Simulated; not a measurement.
# Li4W4Sr2Cl4, r2SCAN: a self-consistent calculation at fixed positions

Program: an electronic-structure code (development build), plane waves with its own PAW datasets. The cell is a stack of two films. It was generated, and needn't be a real material.

## Input

Lengths are in Å, energies in eV and positions fractional. Keys for the starting density, mixing and convergence are left out.

```yaml
crystal:
  lattice:
    - [4.314807, -0.001368, -0.207352]
    - [-2.158588, 3.643561, 0.18088]
    - [-0.951984, 0.40929, 18.486499]
  atoms:
    - { symbol: Li, position: [0.987356, 0.05209, 0.080863] }
    - { symbol: Li, position: [0.6768, 0.400735, 0.145158] }
    - { symbol: Li, position: [0.400251, 0.776795, 0.254156] }
    - { symbol: Li, position: [0.970926, 0.04113, 0.339069] }
    - { symbol: W, position: [0.681762, 0.463428, 0.021034] }
    - { symbol: W, position: [0.313759, 0.675355, 0.11315] }
    - { symbol: W, position: [0.962907, 0.004038, 0.202055] }
    - { symbol: W, position: [0.634202, 0.343935, 0.293411] }
    - { symbol: Sr, position: [0.65459, 0.194436, 0.518611] }
    - { symbol: Sr, position: [0.340347, 0.452419, 0.857484] }
    - { symbol: Cl, position: [0.329783, 0.476409, 0.604275] }
    - { symbol: Cl, position: [0.899693, 0.866496, 0.911746] }
    - { symbol: Cl, position: [0.107116, 0.946535, 0.437801] }
    - { symbol: Cl, position: [0.656794, 0.187369, 0.753248] }
kpoints:
  mp_grid: { grid: [5, 5, 1], shift: [0.0, 0.5, 0.5] }
magnetization:
  spin_polarized: false
scf:
  occupations: { method: fermi_dirac }
  lower_state_search: "off"
hamiltonian:
  pseudopotentials: { kind: paw }
  xc: r2scan
basis:
  ecutwfc: 500
```

## Result

- Free energy: -53851.8761 eV per cell, -3846.5626 eV per atom (its zero depends on the PAW datasets)
- Energy extrapolated to zero smearing: -53851.7383 eV per cell
- Valence electrons: 116
- k-points at the start of the run: 13
- Spin: not polarised

Electrons near each atom are the smooth valence density's integral over a sphere (radii in Å: Li 1.40, W 1.40, Sr 1.40, Cl 1.28). The spheres may overlap, only waves up to 11 Å⁻¹ are summed, and the values aren't ionic charges.

| Atom | Electrons |
|---|---|
| Li 1 | 3.94 |
| Li 2 | 3.99 |
| Li 3 | 3.79 |
| Li 4 | 3.85 |
| W 5 | 12.26 |
| W 6 | 12.35 |
| W 7 | 12.37 |
| W 8 | 12.26 |
| Sr 9 | 8.09 |
| Sr 10 | 8.30 |
| Cl 11 | 6.23 |
| Cl 12 | 6.53 |
| Cl 13 | 6.39 |
| Cl 14 | 6.20 |

Long-wave Fourier components of the smooth valence density, as its integral over the cell times exp(-iG·r), in electrons:

| h k l | d, Å | Re | Im |
|---|---|---|---|
| 0 0 1 | 18.407 | 17.8 | -25.6 |
| 0 0 2 | 9.203 | -1.42 | -8.47 |
| 0 0 3 | 6.136 | -10.8 | 5.50 |
| 0 0 4 | 4.602 | 3.02 | -10.7 |
| 1 0 0 | 3.706 | -6.80 | 9.33 |
| 1 -1 -1 | 3.702 | 15.5 | 4.00 |
| 1 -1 0 | 3.697 | 8.43 | -6.72 |
| 0 0 5 | 3.681 | -7.91 | -4.88 |
| 1 0 -1 | 3.678 | -3.39 | 8.34 |
| 0 1 0 | 3.640 | -5.08 | -8.99 |
| 0 1 1 | 3.601 | -7.92 | 4.16 |
| 1 0 1 | 3.589 | 4.86 | -3.83 |
| 1 -1 -2 | 3.566 | -10.7 | -13.7 |
| 1 -1 1 | 3.552 | 1.74 | 0.00 |

This state isn't known to be the ground state.
